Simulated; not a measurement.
# Ba2Y2Ag2Te6, a composed functional: a self-consistent calculation at fixed positions

Program: an electronic-structure code (development build), plane waves with its own PAW datasets. The cell is strained, with displaced atoms. It was generated, and needn't be a real material.

## Input

Lengths are in Å, energies in eV and positions fractional. Keys for the starting density, mixing and convergence are left out.

```yaml
crystal:
  lattice:
    - [4.637254, 0.03804, 0.021869]
    - [2.255517, -7.625643, 0.002563]
    - [-0.05537, -0.012776, -11.409497]
  atoms:
    - { symbol: Ba, position: [0.72536, 0.468648, 0.748764] }
    - { symbol: Ba, position: [0.199544, 0.512177, 0.248821] }
    - { symbol: "Y", position: [0.980482, 0.004802, 0.017893] }
    - { symbol: "Y", position: [0.023583, 0.018719, 0.514414] }
    - { symbol: Ag, position: [0.460389, 0.071382, 0.752183] }
    - { symbol: Ag, position: [0.547531, 0.91189, 0.256173] }
    - { symbol: Te, position: [0.365022, 0.274005, 0.951291] }
    - { symbol: Te, position: [0.679515, 0.707494, 0.431322] }
    - { symbol: Te, position: [0.575985, 0.729898, 0.055498] }
    - { symbol: Te, position: [0.420552, 0.216392, 0.572352] }
    - { symbol: Te, position: [0.123076, 0.794683, 0.751739] }
    - { symbol: Te, position: [0.917878, 0.18109, 0.228953] }
kpoints:
  mp_grid: { grid: [4, 3, 2], shift: [0.0, 0.5, 0.0] }
magnetization:
  spin_polarized: false
scf:
  occupations: { method: fermi_dirac, width: 0.0193 }
  lower_state_search: "off"
hamiltonian:
  pseudopotentials: { kind: paw }
  xc: { exchange: rpbe, correlation: lyp }
basis:
  ecutwfc: 420
```

## Result

- Free energy: -76729.3740 eV per cell, -6394.1145 eV per atom (its zero depends on the PAW datasets)
- Energy extrapolated to zero smearing: -76729.3740 eV per cell
- Valence electrons: 176
- k-points at the start of the run: 14
- Spin: not polarised

Electrons near each atom are the smooth valence density's integral over a sphere (radii in Å: Ba 1.40, Y 1.40, Ag 1.40, Te 1.40). The spheres may overlap, only waves up to 11 Å⁻¹ are summed, and the values aren't ionic charges.

| Atom | Electrons |
|---|---|
| Ba 1 | 7.36 |
| Ba 2 | 7.37 |
| Y 3 | 8.81 |
| Y 4 | 8.79 |
| Ag 5 | 18.26 |
| Ag 6 | 18.14 |
| Te 7 | 14.24 |
| Te 8 | 14.26 |
| Te 9 | 14.25 |
| Te 10 | 14.51 |
| Te 11 | 14.21 |
| Te 12 | 14.29 |

Long-wave Fourier components of the smooth valence density, as its integral over the cell times exp(-iG·r), in electrons:

| h k l | d, Å | Re | Im |
|---|---|---|---|
| 0 0 1 | 11.409 | 3.08 | -0.40 |
| 0 1 0 | 7.644 | 39.1 | 0.05 |
| 0 1 1 | 6.356 | 10.6 | 0.26 |
| 0 1 -1 | 6.344 | -15.4 | -3.09 |
| 0 0 2 | 5.705 | -18.8 | -6.44 |
| 0 1 2 | 4.576 | -20.6 | -10.6 |
| 0 1 -2 | 4.567 | -5.40 | 4.30 |
| 1 0 0 | 4.457 | -30.3 | -0.10 |
| 1 1 0 | 4.417 | -24.1 | -3.80 |
| 1 0 -1 | 4.166 | -25.4 | 0.07 |
| 1 0 1 | 4.138 | 22.2 | -11.6 |
| 1 1 -1 | 4.131 | 29.0 | -4.01 |
| 1 1 1 | 4.107 | -17.0 | 1.98 |
| 0 2 0 | 3.822 | -21.1 | -11.7 |

This state isn't known to be the ground state.
